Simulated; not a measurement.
# Zr2Au, PBE: a self-consistent calculation at fixed positions

Program: an electronic-structure code (development build), plane waves with its own PAW datasets. The cell is strained, with displaced atoms. It was generated, and needn't be a real material.

## Input

Lengths are in Å, energies in eV and positions fractional. Keys for the starting density, mixing and convergence are left out.

```yaml
crystal:
  lattice:
    - [0.026848, 3.133108, 0.00107]
    - [3.19039, 0.026848, 0.02664]
    - [1.561804, 1.578097, -5.670416]
  atoms:
    - { symbol: Zr, position: [0.397927, 0.327744, 0.312838] }
    - { symbol: Zr, position: [0.670062, 0.677287, 0.691248] }
    - { symbol: Au, position: [0.988261, 0.95942, 0.009414] }
kpoints:
  mp_grid: { grid: [6, 6, 3], shift: [0.5, 0.0, 0.0] }
magnetization:
  spin_polarized: false
scf:
  occupations: { method: fermi_dirac }
  lower_state_search: "off"
hamiltonian:
  pseudopotentials: { kind: paw }
  xc: pbe
basis:
  ecutwfc: 420
```

## Result

- Free energy: -21517.7041 eV per cell, -7172.5680 eV per atom (its zero depends on the PAW datasets)
- Energy extrapolated to zero smearing: -21517.6724 eV per cell
- Valence electrons: 43
- k-points at the start of the run: 54
- Spin: not polarised

Electrons near each atom are the smooth valence density's integral over a sphere (radii in Å: Zr 1.40, Au 1.40). The spheres may overlap, only waves up to 11 Å⁻¹ are summed, and the values aren't ionic charges.

| Atom | Electrons |
|---|---|
| Zr 1 | 10.22 |
| Zr 2 | 10.19 |
| Au 3 | 18.17 |

Long-wave Fourier components of the smooth valence density, as its integral over the cell times exp(-iG·r), in electrons:

| h k l | d, Å | Re | Im |
|---|---|---|---|
| 0 0 1 | 5.684 | 9.15 | -0.88 |
| 0 1 0 | 3.084 | 6.05 | 3.13 |
| 0 1 1 | 3.058 | 3.74 | 2.57 |
| 1 0 0 | 3.021 | 4.10 | 2.55 |
| 1 0 1 | 3.020 | 6.49 | 1.41 |
| 0 0 2 | 2.842 | 3.11 | -1.12 |
| 0 1 -1 | 2.460 | 18.0 | 2.91 |
| 0 1 2 | 2.421 | 17.5 | 0.93 |
| 1 0 -1 | 2.415 | 17.3 | -0.41 |
| 1 0 2 | 2.414 | 17.7 | -2.47 |
| 1 1 1 | 2.254 | 15.8 | 0.37 |
| 1 -1 0 | 2.216 | 15.4 | -2.94 |
| 1 1 0 | 2.104 | 4.71 | 3.04 |
| 1 1 2 | 2.087 | 4.91 | 2.20 |

This state isn't known to be the ground state.
